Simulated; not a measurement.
# O12Co2Re2Sr4, PBE +U: a self-consistent calculation at fixed positions

Program: an electronic-structure code (development build), plane waves with its own PAW datasets. The cell matches entry 4031263 of the Crystallography Open Database, at 1.040 times its volume per atom.

## Input

Lengths are in Å, energies in eV and positions fractional. Keys for the starting density, mixing and convergence are left out.

```yaml
crystal:
  lattice:
    - [0.0, 0.0, 8.05586711]
    - [-5.63604738, 5.63604738, 0.0]
    - [2.81802369, 2.81802369, -4.02793356]
  atoms:
    - { symbol: O, position: [0.25895, 0.96925, 0.5179], spin: 0.0 }
    - { symbol: O, position: [0.75895, 0.46925, 0.5179], spin: 0.0 }
    - { symbol: O, position: [0.03075, 0.25895, 0.0615], spin: 0.0 }
    - { symbol: O, position: [0.53075, 0.75895, 0.0615], spin: 0.0 }
    - { symbol: O, position: [0.24105, 0.53075, 0.4821], spin: 0.0 }
    - { symbol: O, position: [0.74105, 0.03075, 0.4821], spin: 0.0 }
    - { symbol: O, position: [0.46925, 0.24105, 0.9385], spin: 0.0 }
    - { symbol: O, position: [0.96925, 0.74105, 0.9385], spin: 0.0 }
    - { symbol: Co, position: [0.0, 0.0, 0.0], spin: 3.0 }
    - { symbol: Co, position: [0.5, 0.5, 0.0], spin: 3.0 }
    - { symbol: Re, position: [0.0, 0.5, 0.0], spin: 2.0 }
    - { symbol: Re, position: [0.5, 0.0, 0.0], spin: 2.0 }
    - { symbol: Sr, position: [0.0, 0.75, 0.5], spin: 0.0 }
    - { symbol: Sr, position: [0.5, 0.25, 0.5], spin: 0.0 }
    - { symbol: Sr, position: [0.0, 0.25, 0.5], spin: 0.0 }
    - { symbol: Sr, position: [0.5, 0.75, 0.5], spin: 0.0 }
    - { symbol: O, position: [0.2575, 0.0, 0.0], spin: 0.0 }
    - { symbol: O, position: [0.7575, 0.5, 0.0], spin: 0.0 }
    - { symbol: O, position: [0.2425, 0.5, 0.0], spin: 0.0 }
    - { symbol: O, position: [0.7425, 0.0, 0.0], spin: 0.0 }
kpoints:
  mp_grid: { grid: [3, 3, 5], shift: [0.5, 0.5, 0.0] }
magnetization:
  spin_polarized: true
scf:
  occupations: { method: fermi_dirac, width: 0.1171 }
hamiltonian:
  pseudopotentials: { kind: paw }
  xc: pbe
  hubbard:
    projectors: all-electron-ortho-atomic
    sites: [{ species: Co, l: d, u_eff: 2.32 }]
basis:
  ecutwfc: 420
```

## Result

- Free energy: -52984.4929 eV per cell, -2649.2246 eV per atom (its zero depends on the PAW datasets)
- Energy extrapolated to zero smearing: -52984.3286 eV per cell
- Valence electrons: 176
- k-points at the start of the run: 23
- Spin: collinear
- Total spin moment of the cell: about 4.2 μB

Electrons near each atom are the smooth valence density's integral over a sphere (radii in Å: O 0.95, Co 1.39, Re 1.40, Sr 1.40). The spheres may overlap, only waves up to 11 Å⁻¹ are summed, and the values aren't ionic charges. The spin moments are the program's own, from other spheres that don't overlap.

| Atom | Electrons | Spin moment, μB |
|---|---|---|
| O 1 | 5.72 | 0.02 |
| O 2 | 5.72 | 0.02 |
| O 3 | 5.72 | 0.02 |
| O 4 | 5.72 | 0.02 |
| O 5 | 5.72 | 0.02 |
| O 6 | 5.72 | 0.02 |
| O 7 | 5.72 | 0.02 |
| O 8 | 5.72 | 0.02 |
| Co 9 | 16.56 | 2.48 |
| Co 10 | 16.56 | 2.48 |
| Re 11 | 14.47 | -0.32 |
| Re 12 | 14.47 | -0.32 |
| Sr 13 | 8.01 | -0.01 |
| Sr 14 | 8.01 | -0.01 |
| Sr 15 | 8.01 | -0.01 |
| Sr 16 | 8.01 | -0.01 |
| O 17 | 5.71 | 0.02 |
| O 18 | 5.71 | 0.02 |
| O 19 | 5.71 | 0.02 |
| O 20 | 5.71 | 0.02 |

Long-wave Fourier components of the smooth valence density, as its integral over the cell times exp(-iG·r), in electrons:

| h k l | d, Å | Re | Im |
|---|---|---|---|
| 1 1 0 | 4.618 | 3.63 | 0.00 |
| 1 -1 0 | 4.618 | 3.66 | 0.00 |
| 1 1 -1 | 4.618 | 3.63 | 0.00 |
| 1 -1 -1 | 4.618 | 3.63 | 0.00 |
| 2 0 -1 | 4.028 | 44.6 | 0.00 |
| 0 0 1 | 3.985 | 42.9 | 0.00 |
| 0 2 0 | 3.985 | 42.9 | 0.00 |
| 2 0 0 | 2.833 | 38.0 | 0.00 |
| 2 0 -2 | 2.833 | 37.9 | 0.00 |
| 2 2 -1 | 2.833 | 37.9 | 0.00 |
| 2 -2 -1 | 2.833 | 38.0 | 0.00 |
| 0 2 1 | 2.818 | 41.6 | 0.00 |
| 0 2 -1 | 2.818 | 41.7 | 0.00 |
| 3 1 -1 | 2.424 | 10.2 | 0.00 |

This state isn't known to be the ground state.
